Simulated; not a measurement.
# O4In2Ag2, a composed functional: a self-consistent calculation at fixed positions

Program: an electronic-structure code (development build), plane waves with its own PAW datasets. The cell is strained, with displaced atoms. It was generated, and needn't be a real material.

## Input

Lengths are in Å, energies in eV and positions fractional. Keys for the starting density, mixing and convergence are left out.

```yaml
crystal:
  lattice:
    - [1.682723, 2.89946, 0.008586]
    - [-1.68199, 2.899037, 0.011176]
    - [-0.009807, 0.043195, 12.593588]
  atoms:
    - { symbol: O, position: [0.33499, 0.330291, 0.076029] }
    - { symbol: O, position: [0.751503, 0.683972, 0.590405] }
    - { symbol: O, position: [0.356201, 0.24018, 0.43259] }
    - { symbol: O, position: [0.62343, 0.7223, 0.893258] }
    - { symbol: In, position: [0.014202, 0.941777, 0.994937] }
    - { symbol: In, position: [0.944352, 0.001124, 0.496507] }
    - { symbol: Ag, position: [0.43171, 0.346887, 0.263133] }
    - { symbol: Ag, position: [0.597787, 0.647627, 0.765123] }
kpoints:
  mp_grid: { grid: [6, 6, 2], shift: [0.5, 0.5, 0.5] }
magnetization:
  spin_polarized: false
scf:
  occupations: { method: fermi_dirac }
  lower_state_search: "off"
hamiltonian:
  pseudopotentials: { kind: paw }
  xc: { exchange: b88, correlation: pbe }
basis:
  ecutwfc: 420
```

## Result

- Free energy: -28720.4933 eV per cell, -3590.0617 eV per atom (its zero depends on the PAW datasets)
- Energy extrapolated to zero smearing: -28720.4727 eV per cell
- Valence electrons: 88
- k-points at the start of the run: 36
- Spin: not polarised

Electrons near each atom are the smooth valence density's integral over a sphere (radii in Å: O 0.95, In 1.40, Ag 1.40). The spheres may overlap, only waves up to 11 Å⁻¹ are summed, and the values aren't ionic charges.

| Atom | Electrons |
|---|---|
| O 1 | 5.62 |
| O 2 | 5.67 |
| O 3 | 5.75 |
| O 4 | 5.92 |
| In 5 | 11.56 |
| In 6 | 12.07 |
| Ag 7 | 17.88 |
| Ag 8 | 18.85 |

Long-wave Fourier components of the smooth valence density, as the integral over the cell of the density times exp(-iG·r), in electrons:

| h k l | d, Å | Re | Im |
|---|---|---|---|
| 0 0 1 | 12.593 | -0.30 | 1.85 |
| 0 0 2 | 6.297 | -0.74 | 7.13 |
| 0 0 3 | 4.198 | -2.92 | 0.22 |
| 0 0 4 | 3.148 | 30.8 | -8.72 |
| 1 0 0 | 2.911 | -15.1 | 3.99 |
| 0 1 0 | 2.910 | -4.64 | 2.34 |
| 1 1 0 | 2.899 | 3.99 | 5.25 |
| 0 1 1 | 2.838 | -29.7 | 4.11 |
| 1 0 1 | 2.837 | -20.8 | -1.98 |
| 1 0 -1 | 2.834 | 17.5 | -4.98 |
| 0 1 -1 | 2.832 | 26.0 | 5.65 |
| 1 1 1 | 2.829 | 32.4 | -5.80 |
| 1 1 -1 | 2.821 | -26.8 | 0.07 |
| 0 1 2 | 2.646 | 23.6 | 1.37 |

This state isn't known to be the ground state.
